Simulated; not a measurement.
# Br2B2Hf2, PBE: a self-consistent calculation at fixed positions

Program: an electronic-structure code (development build), plane waves with its own PAW datasets. The cell is a known structure type with other elements put in, then strained and with its atoms displaced. It was generated, and needn't be a real material.

## Input

Lengths are in Å, energies in eV and positions fractional. Keys for the starting density, mixing and convergence are left out.

```yaml
crystal:
  lattice:
    - [3.585403, -0.07824, 0.092372]
    - [-0.07824, 3.699305, 0.022024]
    - [0.185073, 0.044126, 7.647789]
  atoms:
    - { symbol: Br, position: [0.482178, 0.024849, 0.650126] }
    - { symbol: Br, position: [0.027937, 0.47732, 0.343463] }
    - { symbol: B, position: [0.022035, 0.012147, 0.992498] }
    - { symbol: B, position: [0.489165, 0.47345, 0.003769] }
    - { symbol: Hf, position: [0.496039, 0.011194, 0.157018] }
    - { symbol: Hf, position: [0.005481, 0.504356, 0.85357] }
kpoints:
  mp_grid: { grid: [5, 5, 3], shift: [0.0, 0.5, 0.0] }
magnetization:
  spin_polarized: false
scf:
  occupations: { method: fermi_dirac }
  lower_state_search: "off"
hamiltonian:
  pseudopotentials: { kind: paw }
  xc: pbe
basis:
  ecutwfc: 420
```

## Result

- Free energy: -37320.8574 eV per cell, -6220.1429 eV per atom (its zero depends on the PAW datasets)
- Energy extrapolated to zero smearing: -37320.8363 eV per cell
- Valence electrons: 72
- k-points at the start of the run: 38
- Spin: not polarised

Electrons near each atom are the smooth valence density's integral over a sphere (radii in Å: Br 1.40, B 1.15, Hf 1.40). The spheres may overlap, only waves up to 11 Å⁻¹ are summed, and the values aren't ionic charges.

| Atom | Electrons |
|---|---|
| Br 1 | 6.14 |
| Br 2 | 6.17 |
| B 3 | 3.22 |
| B 4 | 3.27 |
| Hf 5 | 24.40 |
| Hf 6 | 24.49 |

Long-wave Fourier components of the smooth valence density, as its integral over the cell times exp(-iG·r), in electrons:

| h k l | d, Å | Re | Im |
|---|---|---|---|
| 0 0 1 | 7.640 | 26.4 | -0.99 |
| 0 0 2 | 3.820 | -11.7 | 0.83 |
| 0 1 0 | 3.696 | -0.04 | -2.49 |
| 1 0 0 | 3.580 | -0.05 | -2.60 |
| 0 1 1 | 3.345 | -2.61 | -24.6 |
| 0 1 -1 | 3.310 | 0.34 | 24.1 |
| 1 0 1 | 3.306 | 1.06 | 24.2 |
| 1 0 -1 | 3.181 | 1.14 | -24.6 |
| 1 0 2 | 2.680 | 2.16 | 35.1 |
| 0 1 2 | 2.674 | -3.35 | -34.0 |
| 0 1 -2 | 2.639 | -0.32 | 34.1 |
| 1 -1 0 | 2.629 | -33.3 | -1.49 |
| 1 0 -2 | 2.549 | 1.51 | -32.7 |
| 0 0 3 | 2.547 | -23.8 | 3.29 |

This state isn't known to be the ground state.
